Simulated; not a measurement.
# MnCl2, HSE06: a self-consistent calculation at fixed positions

Program: an electronic-structure code (development build), plane waves with its own PAW datasets. The cell matches entry 9009130 of the Crystallography Open Database, at 1.009 times its volume per atom.

## Input

Lengths are in Å, energies in eV and positions fractional. Keys for the starting density, mixing and convergence are left out.

```yaml
crystal:
  lattice:
    - [3.697151, 0.0, 0.0]
    - [-1.848576, 3.201827, 0.0]
    - [0.0, -2.134548, 5.840948]
  atoms:
    - { symbol: Mn, position: [0.0, 0.0, 0.0], spin: 4.5 }
    - { symbol: Cl, position: [0.25, 0.5, 0.75] }
    - { symbol: Cl, position: [0.75, 0.5, 0.25] }
kpoints:
  mp_grid: { grid: [3, 4, 2], shift: [0, 0, 0] }
magnetization:
  spin_polarized: true
scf:
  occupations: { method: fermi_dirac }
hamiltonian:
  pseudopotentials: { kind: paw }
  xc: hse06
basis:
  ecutwfc: 420
```

## Result

The hybrid ran on the mesh above. Its free energy and density were then corrected to a 6×6×3 mesh, by adding the change that a PBE run showed between the two meshes.

- Free energy: -6062.9656 eV per cell, -2020.9885 eV per atom (its zero depends on the PAW datasets)
- Valence electrons: 29
- Spin: collinear
- Total spin moment of the cell: about 5.0 μB

Electrons near each atom are the smooth valence density's integral over a sphere (radii in Å: Mn 1.40, Cl 1.28). The spheres may overlap, only waves up to 11 Å⁻¹ are summed, and the values aren't ionic charges. The spin moments are the program's own, from other spheres that don't overlap.

| Atom | Electrons | Spin moment, μB |
|---|---|---|
| Mn 1 | 13.76 | 4.54 |
| Cl 2 | 6.26 | 0.08 |
| Cl 3 | 6.26 | 0.08 |

Long-wave Fourier components of the smooth valence density, as its integral over the cell times exp(-iG·r), in electrons:

| h k l | d, Å | Re | Im |
|---|---|---|---|
| 0 0 1 | 5.841 | 13.2 | 0.00 |
| 1 -1 0 | 3.150 | 10.5 | 0.00 |
| 0 1 -1 | 3.150 | 10.5 | 0.00 |
| 1 0 0 | 3.150 | 10.5 | 0.00 |
| 1 -1 1 | 3.007 | 3.22 | 0.00 |
| 0 1 0 | 3.007 | 3.22 | 0.00 |
| 1 0 -1 | 3.007 | 3.22 | 0.00 |
| 0 0 2 | 2.921 | 3.41 | 0.00 |
| 0 1 -2 | 2.585 | 14.9 | 0.00 |
| 1 0 1 | 2.585 | 14.9 | 0.00 |
| 1 -1 -1 | 2.585 | 14.9 | 0.00 |
| 0 1 1 | 2.364 | 8.69 | 0.00 |
| 1 -1 2 | 2.364 | 8.69 | 0.00 |
| 1 0 -2 | 2.364 | 8.69 | 0.00 |

This state isn't known to be the ground state.
